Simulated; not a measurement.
# OC2H4F, PBE: a self-consistent calculation at fixed positions

Program: an electronic-structure code (development build), plane waves with its own PAW datasets. The system is an isolated atom, molecule or cluster in a periodic box.

## Input

Lengths are in Å, energies in eV and positions fractional. Keys for the starting density, mixing and convergence are left out.

```yaml
crystal:
  lattice:
    - [11.143582, 0.0, 0.0]
    - [0.0, 11.312402, 0.0]
    - [0.0, 0.0, 10.371704]
  atoms:
    - { symbol: O, position: [0.46761303, 0.544554218, 0.539853643], spin: 0.0 }
    - { symbol: C, position: [0.448852144, 0.431634533, 0.487213909], spin: 0.0 }
    - { symbol: C, position: [0.592351257, 0.562220226, 0.554244901], spin: 1.0 }
    - { symbol: H, position: [0.491435134, 0.360772894, 0.54511551], spin: 0.0 }
    - { symbol: H, position: [0.494880021, 0.427922173, 0.389844135], spin: 0.0 }
    - { symbol: H, position: [0.355922945, 0.414046487, 0.474412908], spin: 0.0 }
    - { symbol: F, position: [0.644077055, 0.577459644, 0.436957476], spin: 0.0 }
    - { symbol: H, position: [0.606993759, 0.639227106, 0.610155865], spin: 0.0 }
kpoints:
  mp_grid: { grid: [1, 1, 1], shift: [0.0, 0.0, 0.0] }
magnetization:
  spin_polarized: true
scf:
  occupations: { method: gaussian, width: 0.06 }
hamiltonian:
  pseudopotentials: { kind: paw }
  xc: pbe
basis:
  ecutwfc: 420
```

## Result

- Free energy: -1938.3410 eV per cell, -242.2926 eV per atom (its zero depends on the PAW datasets)
- Energy extrapolated to zero smearing: -1938.3410 eV per cell
- Valence electrons: 25
- k-points at the start of the run: 1
- Spin: collinear
- Total spin moment of the cell: about 1.0 μB

Electrons near each atom are the smooth valence density's integral over a sphere (radii in Å: O 0.95, C 1.06, H 0.66, F 0.96). The spheres may overlap, only waves up to 11 Å⁻¹ are summed, and the values aren't ionic charges. The spin moments are the program's own, from other spheres that don't overlap.

| Atom | Electrons | Spin moment, μB |
|---|---|---|
| O 1 | 5.95 | 0.07 |
| C 2 | 4.78 | 0.00 |
| C 3 | 4.76 | 0.15 |
| H 4 | 0.86 | 0.00 |
| H 5 | 0.84 | 0.00 |
| H 6 | 0.91 | 0.00 |
| F 7 | 6.82 | 0.08 |
| H 8 | 0.92 | 0.01 |

Long-wave Fourier components of the smooth valence density, as its integral over the cell times exp(-iG·r), in electrons:

| h k l | d, Å | Re | Im |
|---|---|---|---|
| 0 1 0 | 11.312 | -21.7 | 3.84 |
| 1 0 0 | 11.144 | -20.1 | 4.86 |
| 0 0 1 | 10.372 | -22.7 | -0.16 |
| 1 1 0 | 7.939 | 13.3 | -6.44 |
| 1 -1 0 | 7.939 | 21.7 | -1.69 |
| 0 1 1 | 7.645 | 19.4 | -3.15 |
| 0 1 -1 | 7.645 | 20.0 | -3.53 |
| 1 0 1 | 7.592 | 19.4 | -4.67 |
| 1 0 -1 | 7.592 | 17.1 | -3.58 |
| 1 1 1 | 6.304 | -12.7 | 6.61 |
| 1 1 -1 | 6.304 | -11.6 | 4.45 |
| 1 -1 1 | 6.304 | -21.3 | 1.19 |
| 1 -1 -1 | 6.304 | -18.1 | 1.60 |
| 0 2 0 | 5.656 | 13.6 | -6.67 |

This state isn't known to be the ground state.
